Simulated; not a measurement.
# Mo2Sb2, r2SCAN: a self-consistent calculation at fixed positions

Program: an electronic-structure code (development build), plane waves with its own PAW datasets. The cell is a known structure type with other elements put in, at an estimated volume. It was generated, and needn't be a real material.

## Input

Lengths are in Å, energies in eV and positions fractional. Keys for the starting density, mixing and convergence are left out.

```yaml
crystal:
  lattice:
    - [5.86222011, 2.93111006, 2.93111006]
    - [2.93111006, 5.86222011, 2.93111006]
    - [2.93111006, 2.93111006, 5.86222011]
  atoms:
    - { symbol: Mo, position: [0.0, 0.0, 0.0], spin: 3.0 }
    - { symbol: Mo, position: [0.5, 0.5, 0.5], spin: 3.0 }
    - { symbol: Sb, position: [0.25, 0.25, 0.25] }
    - { symbol: Sb, position: [0.75, 0.75, 0.75] }
kpoints:
  mp_grid: { grid: [5, 5, 5], shift: [0.5, 0.5, 0.5] }
magnetization:
  spin_polarized: true
scf:
  occupations: { method: fermi_dirac, width: 0.0111 }
hamiltonian:
  pseudopotentials: { kind: paw }
  xc: r2scan
basis:
  ecutwfc: 500
```

## Result

- Free energy: -22930.8222 eV per cell, -5732.7055 eV per atom (its zero depends on the PAW datasets)
- Energy extrapolated to zero smearing: -22930.8216 eV per cell
- Valence electrons: 58
- k-points at the start of the run: 19
- Spin: collinear
- Total spin moment of the cell: about 5.8 μB

Electrons near each atom are the smooth valence density's integral over a sphere (radii in Å: Mo 1.40, Sb 1.40). The spheres may overlap, only waves up to 11 Å⁻¹ are summed, and the values aren't ionic charges. The spin moments are the program's own, from other spheres that don't overlap.

| Atom | Electrons | Spin moment, μB |
|---|---|---|
| Mo 1 | 12.33 | 2.62 |
| Mo 2 | 12.33 | 2.62 |
| Sb 3 | 13.21 | -0.14 |
| Sb 4 | 13.21 | -0.14 |

Long-wave Fourier components of the smooth valence density, as its integral over the cell times exp(-iG·r), in electrons:

| h k l | d, Å | Re | Im |
|---|---|---|---|
| 2 2 2 | 3.385 | -2.30 | 0.00 |
| 1 1 0 | 3.385 | -2.29 | 0.00 |
| 0 1 1 | 3.385 | -2.29 | 0.00 |
| 1 0 1 | 3.385 | -2.29 | 0.00 |
| 2 1 1 | 2.931 | 32.3 | 0.00 |
| 1 1 2 | 2.931 | 32.3 | 0.00 |
| 1 2 1 | 2.931 | 32.3 | 0.00 |
| 3 2 3 | 2.073 | 21.6 | 0.00 |
| 2 3 3 | 2.073 | 21.6 | 0.00 |
| 3 3 2 | 2.073 | 21.6 | 0.00 |
| 1 0 -1 | 2.073 | 21.6 | 0.00 |
| 1 -1 0 | 2.073 | 21.6 | 0.00 |
| 0 1 -1 | 2.073 | 21.6 | 0.00 |
| 4 3 3 | 1.768 | -3.04 | 0.00 |

This state isn't known to be the ground state.
